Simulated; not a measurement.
# Fe2O2, PBE: a self-consistent calculation at fixed positions

Program: an electronic-structure code (development build), plane waves with its own PAW datasets. The cell is strained, with displaced atoms. It was generated, and needn't be a real material.

## Input

Lengths are in Å, energies in eV and positions fractional. Keys for the starting density, mixing and convergence are left out.

```yaml
crystal:
  lattice:
    - [-2.155006, 4.358032, 2.150255]
    - [2.154197, 0.002642, 2.144163]
    - [2.150303, 2.173397, 0.006535]
  atoms:
    - { symbol: Fe, position: [0.966108, 0.056868, 0.00109], spin: 4, spin_axis: [1.0, 0.0, 0.0] }
    - { symbol: Fe, position: [0.490367, 0.528258, 0.986677], spin: 4, spin_axis: [-0.5, 0.86602, 0.0] }
    - { symbol: O, position: [0.275306, 0.777841, 0.532182] }
    - { symbol: O, position: [0.759944, 0.199926, 0.519198] }
kpoints:
  mp_grid: { grid: [4, 7, 7], shift: [0.5, 0.5, 0.5] }
magnetization:
  noncollinear: true
  spin_orbit: false
scf:
  occupations: { method: cold, width: 0.0214 }
hamiltonian:
  pseudopotentials: { kind: paw }
  xc: pbe
basis:
  ecutwfc: 420
```

## Result

- Free energy: -10093.8722 eV per cell, -2523.4680 eV per atom (its zero depends on the PAW datasets)
- Energy extrapolated to zero smearing: -10093.8722 eV per cell
- Valence electrons: 44
- k-points at the start of the run: 98
- Spin: spinor wavefunctions
- Total spin moment of the cell: about (3.4, 6.1, 0.0) μB

Electrons near each atom are the smooth valence density's integral over a sphere (radii in Å: Fe 1.40, O 0.95). The spheres may overlap, only waves up to 11 Å⁻¹ are summed, and the values aren't ionic charges. The spin moments are the program's own, under a smooth weight round each atom that overlaps its neighbours', so an atom can show some of a neighbour's spin and they needn't add up to the total.

| Atom | Electrons | Spin moment (x, y, z), μB |
|---|---|---|
| Fe 1 | 15.71 | 2.79, 1.85, 0.00 |
| Fe 2 | 15.72 | 0.14, 3.40, 0.00 |
| O 3 | 5.69 | 0.18, 0.62, 0.00 |
| O 4 | 5.75 | 0.47, 0.60, 0.00 |

Long-wave Fourier components of the smooth valence density, as its integral over the cell times exp(-iG·r), in electrons:

| h k l | d, Å | Re | Im |
|---|---|---|---|
| 1 0 0 | 4.989 | -0.80 | 2.14 |
| 1 0 1 | 2.612 | 0.57 | 0.45 |
| 0 1 1 | 2.598 | -2.87 | -2.56 |
| 0 1 0 | 2.587 | 1.43 | -1.65 |
| 2 0 0 | 2.494 | 11.7 | 7.14 |
| 1 1 1 | 2.494 | 12.9 | -0.39 |
| 1 -1 0 | 2.490 | 10.8 | 9.23 |
| 0 0 1 | 2.484 | 12.5 | 2.03 |
| 2 0 1 | 2.175 | 23.4 | 3.11 |
| 1 -1 -1 | 2.152 | 22.9 | 6.22 |
| 1 1 0 | 2.142 | 24.1 | -2.61 |
| 2 -1 0 | 1.986 | -2.94 | 3.71 |
| 2 1 1 | 1.985 | 2.12 | -0.41 |
| 1 0 -1 | 1.968 | -0.15 | 2.02 |

This state isn't known to be the ground state.
